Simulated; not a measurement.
# Gd3Ag3Ge3, PBE: a self-consistent calculation at fixed positions

Program: an electronic-structure code (development build), plane waves with its own PAW datasets. The cell is strained, with displaced atoms. It was generated, and needn't be a real material.

## Input

Lengths are in Å, energies in eV and positions fractional. Keys for the starting density, mixing and convergence are left out.

```yaml
crystal:
  lattice:
    - [7.231408, 0.005066, -0.025552]
    - [-3.611317, 6.309472, 0.009642]
    - [-0.015099, -0.002138, 4.283523]
  atoms:
    - { symbol: Gd, position: [0.429703, 0.998433, 0.004947] }
    - { symbol: Gd, position: [0.582446, 0.589581, 0.010235] }
    - { symbol: Gd, position: [0.000632, 0.42177, 0.010681] }
    - { symbol: Ag, position: [0.761857, 0.004863, 0.514094] }
    - { symbol: Ag, position: [0.251132, 0.245083, 0.498684] }
    - { symbol: Ag, position: [0.008479, 0.752543, 0.496668] }
    - { symbol: Ge, position: [0.670502, 0.324546, 0.49758] }
    - { symbol: Ge, position: [0.330129, 0.658732, 0.497122] }
    - { symbol: Ge, position: [0.990158, 0.002621, 0.999297] }
kpoints:
  mp_grid: { grid: [3, 3, 4], shift: [0.5, 0.5, 0.0] }
magnetization:
  spin_polarized: false
scf:
  occupations: { method: fermi_dirac }
  lower_state_search: "off"
hamiltonian:
  pseudopotentials: { kind: paw }
  xc: pbe
basis:
  ecutwfc: 420
```

## Result

- Free energy: -63637.5607 eV per cell, -7070.8401 eV per atom (its zero depends on the PAW datasets)
- Energy extrapolated to zero smearing: -63636.2729 eV per cell
- Valence electrons: 153
- k-points at the start of the run: 19
- Spin: not polarised

Electrons near each atom are the smooth valence density's integral over a sphere (radii in Å: Gd 1.40, Ag 1.40, Ge 1.40). The spheres may overlap, only waves up to 11 Å⁻¹ are summed, and the values aren't ionic charges.

| Atom | Electrons |
|---|---|
| Gd 1 | 15.82 |
| Gd 2 | 15.84 |
| Gd 3 | 15.85 |
| Ag 4 | 18.11 |
| Ag 5 | 18.03 |
| Ag 6 | 18.04 |
| Ge 7 | 13.05 |
| Ge 8 | 13.07 |
| Ge 9 | 12.95 |

Long-wave Fourier components of the smooth valence density, as its integral over the cell times exp(-iG·r), in electrons:

| h k l | d, Å | Re | Im |
|---|---|---|---|
| 0 1 0 | 6.312 | 6.69 | -0.28 |
| 1 0 0 | 6.279 | 6.72 | 0.83 |
| 1 -1 0 | 6.271 | 4.40 | 2.64 |
| 0 0 1 | 4.283 | -17.5 | -1.61 |
| 1 1 0 | 3.639 | 4.47 | 7.90 |
| 1 -2 0 | 3.635 | 4.65 | 5.40 |
| 2 -1 0 | 3.616 | 2.36 | -5.80 |
| 1 0 -1 | 3.549 | -2.24 | 2.02 |
| 1 -1 -1 | 3.546 | -0.70 | 1.58 |
| 0 1 -1 | 3.546 | -2.44 | -0.80 |
| 0 1 1 | 3.543 | -1.90 | 4.11 |
| 1 -1 1 | 3.528 | -3.18 | 2.49 |
| 1 0 1 | 3.527 | -4.59 | 2.45 |
| 0 2 0 | 3.156 | 8.49 | -3.14 |

This state isn't known to be the ground state.
